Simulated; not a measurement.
# Pt2V2, PBE: a self-consistent calculation at fixed positions

Program: an electronic-structure code (development build), plane waves with its own PAW datasets. The cell matches entry 1538690 of the Crystallography Open Database, at 1.009 times its volume per atom.

## Input

Lengths are in Å, energies in eV and positions fractional. Keys for the starting density, mixing and convergence are left out.

```yaml
crystal:
  lattice:
    - [3.821674, 0.0, 0.0]
    - [0.0, 3.821674, 0.0]
    - [0.0, 0.0, 3.891889]
  atoms:
    - { symbol: Pt, position: [0.0, 0.0, 0.0] }
    - { symbol: Pt, position: [0.5, 0.5, 0.0] }
    - { symbol: V, position: [0.0, 0.5, 0.5] }
    - { symbol: V, position: [0.5, 0.0, 0.5] }
kpoints:
  mp_grid: { grid: [5, 5, 5], shift: [0.5, 0.5, 0.0] }
magnetization:
  spin_polarized: false
scf:
  occupations: { method: fermi_dirac }
  lower_state_search: "off"
hamiltonian:
  pseudopotentials: { kind: paw }
  xc: pbe
basis:
  ecutwfc: 420
```

## Result

- Free energy: -30873.1497 eV per cell, -7718.2874 eV per atom (its zero depends on the PAW datasets)
- Energy extrapolated to zero smearing: -30873.0910 eV per cell
- Valence electrons: 62
- k-points at the start of the run: 18
- Spin: not polarised

Electrons near each atom are the smooth valence density's integral over a sphere (radii in Å: Pt 1.40, V 1.40). The spheres may overlap, only waves up to 11 Å⁻¹ are summed, and the values aren't ionic charges.

| Atom | Electrons |
|---|---|
| Pt 1 | 17.24 |
| Pt 2 | 17.24 |
| V 3 | 12.37 |
| V 4 | 12.37 |

Long-wave Fourier components of the smooth valence density, as its integral over the cell times exp(-iG·r), in electrons:

| h k l | d, Å | Re | Im |
|---|---|---|---|
| 0 0 1 | 3.892 | 6.69 | 0.00 |
| 1 1 0 | 2.702 | 4.19 | 0.00 |
| 1 -1 0 | 2.702 | 4.19 | 0.00 |
| 1 1 1 | 2.220 | 27.7 | 0.00 |
| 1 1 -1 | 2.220 | 27.7 | 0.00 |
| 1 -1 1 | 2.220 | 27.7 | 0.00 |
| 1 -1 -1 | 2.220 | 27.7 | 0.00 |
| 0 0 2 | 1.946 | 23.1 | 0.00 |
| 0 2 0 | 1.911 | 22.3 | 0.00 |
| 2 0 0 | 1.911 | 22.3 | 0.00 |
| 0 2 1 | 1.715 | 0.09 | 0.00 |
| 0 2 -1 | 1.715 | 0.09 | 0.00 |
| 2 0 1 | 1.715 | 0.09 | 0.00 |
| 2 0 -1 | 1.715 | 0.09 | 0.00 |

This state isn't known to be the ground state.
